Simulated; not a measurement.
# Au4Se8Na4, r2SCAN: a self-consistent calculation at fixed positions

Program: an electronic-structure code (development build), plane waves with its own PAW datasets. The cell matches entry 1510244 of the Crystallography Open Database, at 0.976 times its volume per atom.

## Input

Lengths are in Å, energies in eV and positions fractional. Keys for the starting density, mixing and convergence are left out.

```yaml
crystal:
  lattice:
    - [6.935163, 0.0, 0.0]
    - [0.0, 8.307117, 0.0]
    - [-1.752252, 0.0, 6.436032]
  atoms:
    - { symbol: Au, position: [0.2176, 0.6311, 0.0087] }
    - { symbol: Au, position: [0.7824, 0.1311, 0.4913] }
    - { symbol: Au, position: [0.7824, 0.3689, 0.9913] }
    - { symbol: Au, position: [0.2176, 0.8689, 0.5087] }
    - { symbol: Se, position: [0.4157, 0.8314, 0.2506] }
    - { symbol: Se, position: [0.5843, 0.3314, 0.2494] }
    - { symbol: Se, position: [0.5843, 0.1686, 0.7494] }
    - { symbol: Se, position: [0.4157, 0.6686, 0.7506] }
    - { symbol: Na, position: [0.275, 0.366, 0.488] }
    - { symbol: Na, position: [0.725, 0.866, 0.012] }
    - { symbol: Na, position: [0.725, 0.634, 0.512] }
    - { symbol: Na, position: [0.275, 0.134, 0.988] }
    - { symbol: Se, position: [0.9795, 0.5764, 0.2122] }
    - { symbol: Se, position: [0.0205, 0.0764, 0.2878] }
    - { symbol: Se, position: [0.0205, 0.4236, 0.7878] }
    - { symbol: Se, position: [0.9795, 0.9236, 0.7122] }
kpoints:
  mp_grid: { grid: [3, 2, 3], shift: [0.0, 0.0, 0.5] }
magnetization:
  spin_polarized: false
scf:
  occupations: { method: fermi_dirac }
  lower_state_search: "off"
hamiltonian:
  pseudopotentials: { kind: paw }
  xc: r2scan
basis:
  ecutwfc: 500
```

## Result

- Free energy: -102443.1163 eV per cell, -6402.6948 eV per atom (its zero depends on the PAW datasets)
- Energy extrapolated to zero smearing: -102443.1152 eV per cell
- Valence electrons: 240
- k-points at the start of the run: 10
- Spin: not polarised

Electrons near each atom are the smooth valence density's integral over a sphere (radii in Å: Au 1.40, Se 1.40, Na 1.40). The spheres may overlap, only waves up to 11 Å⁻¹ are summed, and the values aren't ionic charges.

| Atom | Electrons |
|---|---|
| Au 1 | 18.03 |
| Au 2 | 18.03 |
| Au 3 | 18.03 |
| Au 4 | 18.03 |
| Se 5 | 15.14 |
| Se 6 | 15.14 |
| Se 7 | 15.14 |
| Se 8 | 15.14 |
| Na 9 | 8.26 |
| Na 10 | 8.26 |
| Na 11 | 8.26 |
| Na 12 | 8.26 |
| Se 13 | 15.15 |
| Se 14 | 15.15 |
| Se 15 | 15.15 |
| Se 16 | 15.15 |

Long-wave Fourier components of the smooth valence density, as the integral over the cell of the density times exp(-iG·r), in electrons:

| h k l | d, Å | Re | Im |
|---|---|---|---|
| 1 0 0 | 6.692 | 16.1 | 0.00 |
| 1 1 0 | 5.211 | 43.8 | 0.00 |
| 1 -1 0 | 5.211 | -43.8 | 0.00 |
| 0 1 1 | 5.088 | -33.6 | 0.00 |
| 0 1 -1 | 5.088 | -33.6 | 0.00 |
| 1 1 -1 | 4.528 | -6.98 | 0.00 |
| 1 -1 -1 | 4.528 | -6.98 | 0.00 |
| 0 2 0 | 4.154 | -5.08 | 0.00 |
| 1 1 1 | 3.697 | -34.5 | 0.00 |
| 1 -1 1 | 3.697 | -34.5 | 0.00 |
| 1 2 0 | 3.529 | 48.4 | 0.00 |
| 1 -2 0 | 3.529 | 48.4 | 0.00 |
| 0 2 1 | 3.490 | 2.03 | 0.00 |
| 0 2 -1 | 3.490 | -2.03 | 0.00 |

This state isn't known to be the ground state.
